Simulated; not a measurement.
# HfLi2Br6, PBE +U: a self-consistent calculation at fixed positions

Program: an electronic-structure code (development build), plane waves with its own PAW datasets. The cell is a known structure type with other elements put in, then strained and with its atoms displaced. It was generated, and needn't be a real material.

## Input

Lengths are in Å, energies in eV and positions fractional. Keys for the starting density, mixing and convergence are left out.

```yaml
crystal:
  lattice:
    - [3.291212, 5.67426, -0.063343]
    - [-3.14167, 5.587922, -0.098542]
    - [0.032865, -0.087267, 5.933791]
  atoms:
    - { symbol: Hf, position: [0.991583, 0.022748, 0.994018] }
    - { symbol: Li, position: [0.34545, 0.342737, 0.512429] }
    - { symbol: Li, position: [0.694396, 0.669063, 0.499839] }
    - { symbol: Br, position: [0.97891, 0.336933, 0.248396] }
    - { symbol: Br, position: [0.676685, 0.015915, 0.285879] }
    - { symbol: Br, position: [0.324497, 0.657913, 0.216078] }
    - { symbol: Br, position: [0.628676, 0.344925, 0.690293] }
    - { symbol: Br, position: [0.319733, 0.008273, 0.701631] }
    - { symbol: Br, position: [0.04038, 0.654458, 0.742209] }
kpoints:
  mp_grid: { grid: [3, 3, 3], shift: [0.0, 0.5, 0.5] }
magnetization:
  spin_polarized: false
scf:
  occupations: { method: fermi_dirac }
  lower_state_search: "off"
hamiltonian:
  pseudopotentials: { kind: paw }
  xc: pbe
  hubbard:
    projectors: all-electron-ortho-atomic
    sites: [{ species: Br, l: p, u_eff: 1.17 }]
basis:
  ecutwfc: 420
```

## Result

- Free energy: -32839.2854 eV per cell, -3648.8095 eV per atom (its zero depends on the PAW datasets)
- Energy extrapolated to zero smearing: -32839.2854 eV per cell
- Valence electrons: 74
- k-points at the start of the run: 14
- Spin: not polarised

Electrons near each atom are the smooth valence density's integral over a sphere (radii in Å: Hf 1.40, Li 1.40, Br 1.40). The spheres may overlap, only waves up to 11 Å⁻¹ are summed, and the values aren't ionic charges.

| Atom | Electrons |
|---|---|
| Hf 1 | 23.72 |
| Li 2 | 3.27 |
| Li 3 | 2.76 |
| Br 4 | 6.22 |
| Br 5 | 6.16 |
| Br 6 | 6.15 |
| Br 7 | 6.20 |
| Br 8 | 6.15 |
| Br 9 | 6.20 |

Eigenvalues of the Hubbard occupation matrices (for one spin):

- Br 4 4p: 0.86 0.91 0.91
- Br 5 4p: 0.86 0.94 0.95
- Br 6 4p: 0.84 0.93 0.94
- Br 7 4p: 0.88 0.95 0.95
- Br 8 4p: 0.86 0.94 0.95
- Br 9 4p: 0.87 0.93 0.95

Long-wave Fourier components of the smooth valence density, as its integral over the cell times exp(-iG·r), in electrons:

| h k l | d, Å | Re | Im |
|---|---|---|---|
| 0 0 1 | 5.932 | 13.8 | 0.72 |
| 1 0 0 | 5.650 | 19.9 | -0.21 |
| 1 1 0 | 5.628 | 22.2 | 0.39 |
| 0 1 0 | 5.520 | 18.6 | -3.96 |
| 1 1 -1 | 4.144 | 23.4 | -2.62 |
| 1 0 -1 | 4.100 | 20.9 | -0.57 |
| 0 1 -1 | 4.091 | 20.6 | -1.21 |
| 1 0 1 | 4.082 | 26.1 | -1.06 |
| 1 1 1 | 4.024 | 21.6 | -2.11 |
| 0 1 1 | 3.993 | 19.8 | -0.55 |
| 2 1 0 | 3.279 | 12.5 | -2.56 |
| 1 -1 0 | 3.215 | 11.7 | 2.83 |
| 1 2 0 | 3.203 | 11.5 | -4.99 |
| 0 0 2 | 2.966 | 5.57 | -2.94 |

This state isn't known to be the ground state.
